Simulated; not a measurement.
# As2Rh2La2, PBE: a self-consistent calculation at fixed positions

Program: an electronic-structure code (development build), plane waves with its own PAW datasets. The cell is strained, with displaced atoms. It was generated, and needn't be a real material.

## Input

Lengths are in Å, energies in eV and positions fractional. Keys for the starting density, mixing and convergence are left out.

```yaml
crystal:
  lattice:
    - [-0.064644, 4.102964, 0.020672]
    - [4.236895, -0.064644, 0.026315]
    - [2.039145, 1.982255, -7.361885]
  atoms:
    - { symbol: As, position: [0.026664, 0.04407, 0.994206] }
    - { symbol: As, position: [0.729943, 0.254985, 0.496322] }
    - { symbol: Rh, position: [0.175788, 0.125704, 0.720372] }
    - { symbol: Rh, position: [0.94256, 0.425543, 0.173658] }
    - { symbol: La, position: [0.597435, 0.546993, 0.876804] }
    - { symbol: La, position: [0.343611, 0.800615, 0.33067] }
kpoints:
  mp_grid: { grid: [5, 5, 3], shift: [0.0, 0.0, 0.0] }
magnetization:
  spin_polarized: false
scf:
  occupations: { method: fermi_dirac }
  lower_state_search: "off"
hamiltonian:
  pseudopotentials: { kind: paw }
  xc: pbe
basis:
  ecutwfc: 420
```

## Result

- Free energy: -35023.1112 eV per cell, -5837.1852 eV per atom (its zero depends on the PAW datasets)
- Energy extrapolated to zero smearing: -35023.0493 eV per cell
- Valence electrons: 86
- k-points at the start of the run: 38
- Spin: not polarised

Electrons near each atom are the smooth valence density's integral over a sphere (radii in Å: As 1.40, Rh 1.40, La 1.40). The spheres may overlap, only waves up to 11 Å⁻¹ are summed, and the values aren't ionic charges.

| Atom | Electrons |
|---|---|
| As 1 | 15.05 |
| As 2 | 14.29 |
| Rh 3 | 16.72 |
| Rh 4 | 16.55 |
| La 5 | 8.31 |
| La 6 | 8.24 |

Long-wave Fourier components of the smooth valence density, as its integral over the cell times exp(-iG·r), in electrons:

| h k l | d, Å | Re | Im |
|---|---|---|---|
| 0 0 1 | 7.385 | 6.43 | 0.12 |
| 0 1 0 | 4.085 | 4.62 | -22.9 |
| 0 1 1 | 4.057 | 7.17 | 20.2 |
| 1 0 0 | 3.962 | 19.9 | 1.22 |
| 1 0 1 | 3.941 | 24.8 | -9.68 |
| 0 0 2 | 3.692 | 1.13 | -3.25 |
| 0 1 -1 | 3.231 | -5.60 | -7.46 |
| 0 1 2 | 3.190 | -4.00 | -2.06 |
| 1 0 -1 | 3.167 | 5.36 | -0.54 |
| 1 0 2 | 3.135 | -0.78 | 2.35 |
| 1 -1 0 | 2.993 | -0.43 | -2.83 |
| 1 1 1 | 2.901 | -0.45 | -4.89 |
| 1 -1 1 | 2.775 | 22.0 | 26.3 |
| 1 -1 -1 | 2.772 | 11.0 | -21.6 |

This state isn't known to be the ground state.
